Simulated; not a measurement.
# La2Fe2As2O2, revPBE +U: a self-consistent calculation at fixed positions

Program: an electronic-structure code (development build), plane waves with its own PAW datasets. The cell is strained, with displaced atoms. It was generated, and needn't be a real material.

## Input

Lengths are in Å, energies in eV and positions fractional. Keys for the starting density, mixing and convergence are left out.

```yaml
crystal:
  lattice:
    - [4.120524, -0.004544, 0.001921]
    - [-0.004544, 4.128637, 0.000496]
    - [0.004162, 0.001073, 8.939268]
  atoms:
    - { symbol: La, position: [0.266209, 0.226601, 0.140483] }
    - { symbol: La, position: [0.764987, 0.728627, 0.844202] }
    - { symbol: Fe, position: [0.748169, 0.214487, 0.500718], spin: 4.0 }
    - { symbol: Fe, position: [0.264822, 0.71708, 0.496399], spin: 4.0 }
    - { symbol: As, position: [0.261539, 0.23043, 0.639174] }
    - { symbol: As, position: [0.764369, 0.744512, 0.34163] }
    - { symbol: O, position: [0.756416, 0.251155, 0.993943] }
    - { symbol: O, position: [0.247875, 0.731027, 0.002737] }
kpoints:
  mp_grid: { grid: [5, 4, 2], shift: [0.5, 0.5, 0.5] }
magnetization:
  spin_polarized: true
  magnetic_field: 25.94
scf:
  occupations: { method: fermi_dirac }
hamiltonian:
  pseudopotentials: { kind: paw }
  xc: revpbe
  hubbard:
    projectors: all-electron-ortho-atomic
    sites: [{ species: Fe, l: d, u_eff: 1.74 }]
basis:
  ecutwfc: 420
```

## Result

- Free energy: -32346.4683 eV per cell, -4043.3085 eV per atom (its zero depends on the PAW datasets)
- Energy extrapolated to zero smearing: -32346.4310 eV per cell
- Valence electrons: 96
- k-points at the start of the run: 20
- Spin: collinear
- Total spin moment of the cell: about 0.3 μB

Electrons near each atom are the smooth valence density's integral over a sphere (radii in Å: La 1.40, Fe 1.40, As 1.40, O 0.95). The spheres may overlap, only waves up to 11 Å⁻¹ are summed, and the values aren't ionic charges. The spin moments are the program's own, from other spheres that don't overlap.

| Atom | Electrons | Spin moment, μB |
|---|---|---|
| La 1 | 8.20 | 0.00 |
| La 2 | 8.16 | 0.00 |
| Fe 3 | 15.62 | -2.60 |
| Fe 4 | 15.57 | 2.81 |
| As 5 | 14.38 | 0.03 |
| As 6 | 14.26 | 0.03 |
| O 7 | 5.66 | 0.01 |
| O 8 | 5.66 | 0.00 |

Long-wave Fourier components of the smooth valence density, as its integral over the cell times exp(-iG·r), in electrons:

| h k l | d, Å | Re | Im |
|---|---|---|---|
| 0 0 1 | 8.939 | -24.3 | -0.64 |
| 0 0 2 | 4.470 | 26.9 | -0.55 |
| 0 1 0 | 4.129 | 0.69 | 0.06 |
| 1 0 0 | 4.120 | -0.93 | 0.07 |
| 0 1 1 | 3.748 | 8.79 | 0.84 |
| 0 1 -1 | 3.748 | -11.7 | 0.33 |
| 1 0 1 | 3.743 | 10.4 | -0.01 |
| 1 0 -1 | 3.741 | -7.43 | 1.20 |
| 0 1 2 | 3.033 | -27.4 | -5.82 |
| 0 1 -2 | 3.032 | 26.6 | -0.34 |
| 1 0 2 | 3.031 | -28.1 | -0.73 |
| 1 0 -2 | 3.028 | 25.6 | -5.30 |
| 0 0 3 | 2.980 | -2.33 | 2.02 |
| 1 -1 0 | 2.920 | -3.61 | 1.31 |

This state isn't known to be the ground state.
